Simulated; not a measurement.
# Si6Ag4Li6, r2SCAN: a self-consistent calculation at fixed positions

Program: an electronic-structure code (development build), plane waves with its own PAW datasets. The cell is a known structure type with other elements put in, at an estimated volume, with no exact symmetry. It was generated, and needn't be a real material.

## Input

Lengths are in Å, energies in eV and positions fractional. Keys for the starting density, mixing and convergence are left out.

```yaml
crystal:
  lattice:
    - [6.20121182, -0.00456512, 0.00180979]
    - [-0.00456512, 6.12706973, 0.03074231]
    - [0.00184191, 0.03129538, 6.21124144]
  atoms:
    - { symbol: Si, position: [0.263909, 0.214212, 0.251696] }
    - { symbol: Si, position: [0.261223, 0.257805, 0.759522] }
    - { symbol: Si, position: [0.756652, 0.819356, 0.714381] }
    - { symbol: Si, position: [0.733051, 0.723654, 0.223149] }
    - { symbol: Ag, position: [0.015378, 0.96853, 0.00385] }
    - { symbol: Ag, position: [0.444736, 0.027884, 0.535675] }
    - { symbol: Ag, position: [0.502086, 0.475651, 0.007119] }
    - { symbol: Ag, position: [0.9892, 0.527975, 0.443305] }
    - { symbol: Li, position: [0.998663, 0.007906, 0.501006] }
    - { symbol: Li, position: [0.485182, 0.992668, 0.020365] }
    - { symbol: Li, position: [0.475045, 0.500623, 0.548475] }
    - { symbol: Li, position: [0.008012, 0.458032, 0.988591] }
    - { symbol: Si, position: [0.220522, 0.738729, 0.258135] }
    - { symbol: Si, position: [0.75096, 0.240172, 0.774205] }
    - { symbol: Li, position: [0.746285, 0.244309, 0.238394] }
    - { symbol: Li, position: [0.315944, 0.734229, 0.766764] }
kpoints:
  mp_grid: { grid: [3, 3, 3], shift: [0.0, 0.0, 0.0] }
magnetization:
  spin_polarized: false
scf:
  occupations: { method: cold, width: 0.0132 }
  lower_state_search: "off"
hamiltonian:
  pseudopotentials: { kind: paw }
  xc: r2scan
basis:
  ecutwfc: 500
```

## Result

- Free energy: -35478.6262 eV per cell, -2217.4141 eV per atom (its zero depends on the PAW datasets)
- Energy extrapolated to zero smearing: -35478.6262 eV per cell
- Valence electrons: 118
- k-points at the start of the run: 14
- Spin: not polarised

Electrons near each atom are the smooth valence density's integral over a sphere (radii in Å: Si 1.40, Ag 1.40, Li 1.40). The spheres may overlap, only waves up to 11 Å⁻¹ are summed, and the values aren't ionic charges.

| Atom | Electrons |
|---|---|
| Si 1 | 3.35 |
| Si 2 | 3.43 |
| Si 3 | 3.26 |
| Si 4 | 3.28 |
| Ag 5 | 18.32 |
| Ag 6 | 18.46 |
| Ag 7 | 18.34 |
| Ag 8 | 18.35 |
| Li 9 | 3.03 |
| Li 10 | 3.04 |
| Li 11 | 2.92 |
| Li 12 | 2.94 |
| Si 13 | 3.46 |
| Si 14 | 3.23 |
| Li 15 | 2.81 |
| Li 16 | 2.95 |

Long-wave Fourier components of the smooth valence density, as its integral over the cell times exp(-iG·r), in electrons:

| h k l | d, Å | Re | Im |
|---|---|---|---|
| 0 0 1 | 6.211 | 2.33 | -2.76 |
| 1 0 0 | 6.201 | -0.24 | -6.54 |
| 0 1 0 | 6.127 | 1.04 | -0.14 |
| 1 0 1 | 4.390 | 0.84 | -6.38 |
| 1 0 -1 | 4.387 | -2.21 | 12.4 |
| 0 1 1 | 4.384 | 0.72 | 8.37 |
| 1 -1 0 | 4.362 | 1.71 | -16.4 |
| 1 1 0 | 4.355 | 0.37 | 2.66 |
| 0 1 -1 | 4.340 | -2.66 | -8.67 |
| 1 -1 -1 | 3.581 | 46.2 | 1.62 |
| 1 1 1 | 3.579 | 47.8 | 4.75 |
| 1 -1 1 | 3.558 | 41.2 | 5.86 |
| 1 1 -1 | 3.553 | 46.4 | 1.41 |
| 0 0 2 | 3.106 | 43.8 | -0.47 |

This state isn't known to be the ground state.
